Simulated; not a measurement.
# Ba2PdO3, HSE06: a self-consistent calculation at fixed positions

Program: an electronic-structure code (development build), plane waves with its own PAW datasets. The cell is strained, with displaced atoms. It was generated, and needn't be a real material.

## Input

Lengths are in Å, energies in eV and positions fractional. Keys for the starting density, mixing and convergence are left out.

```yaml
crystal:
  lattice:
    - [0.032747, -0.022708, 3.774071]
    - [0.001332, -4.11196, 0.024151]
    - [6.55759, 2.065157, -1.842196]
  atoms:
    - { symbol: Ba, position: [0.344181, 0.356181, 0.708849] }
    - { symbol: Ba, position: [0.642215, 0.644113, 0.291567] }
    - { symbol: Pd, position: [0.002798, 0.997663, 0.997871] }
    - { symbol: O, position: [0.993084, 0.494145, 0.998955] }
    - { symbol: O, position: [0.154399, 0.147189, 0.303881] }
    - { symbol: O, position: [0.86274, 0.849292, 0.701] }
kpoints:
  mp_grid: { grid: [3, 3, 2], shift: [0, 0, 0] }
magnetization:
  spin_polarized: false
scf:
  occupations: { method: methfessel_paxton, width: 0.022 }
hamiltonian:
  pseudopotentials: { kind: paw }
  xc: hse06
basis:
  ecutwfc: 420
```

## Result

The hybrid ran on the mesh above. Its free energy and density were then corrected to a 5×5×3 mesh, by adding the change that a PBE run showed between the two meshes.

- Free energy: -20590.1532 eV per cell, -3431.6922 eV per atom (its zero depends on the PAW datasets)
- Valence electrons: 56
- k-points at the start of the run: 10
- Spin: not polarised

Electrons near each atom are the smooth valence density's integral over a sphere (radii in Å: Ba 1.40, Pd 1.40, O 0.95). The spheres may overlap, only waves up to 11 Å⁻¹ are summed, and the values aren't ionic charges.

| Atom | Electrons |
|---|---|
| Ba 1 | 7.43 |
| Ba 2 | 7.42 |
| Pd 3 | 17.68 |
| O 4 | 5.71 |
| O 5 | 5.67 |
| O 6 | 5.69 |

Long-wave Fourier components of the smooth valence density, as its integral over the cell times exp(-iG·r), in electrons:

| h k l | d, Å | Re | Im |
|---|---|---|---|
| 0 0 1 | 6.574 | 14.4 | 0.31 |
| 0 1 0 | 3.925 | 8.36 | 0.07 |
| 0 1 -1 | 3.924 | 8.34 | 0.03 |
| 1 0 0 | 3.644 | 18.8 | -0.59 |
| 1 0 -1 | 3.611 | 17.9 | -0.68 |
| 0 0 2 | 3.287 | 2.32 | 0.65 |
| 0 1 1 | 2.999 | 4.65 | 0.15 |
| 0 1 -2 | 2.998 | 4.66 | -0.60 |
| 1 0 1 | 2.884 | 13.1 | 1.00 |
| 1 0 -2 | 2.835 | 12.5 | 0.10 |
| 1 1 -1 | 2.797 | 21.3 | -0.48 |
| 1 -1 0 | 2.764 | 20.9 | -0.69 |
| 1 1 0 | 2.586 | 2.40 | -0.32 |
| 1 1 -2 | 2.561 | 1.82 | -0.59 |

This state isn't known to be the ground state.
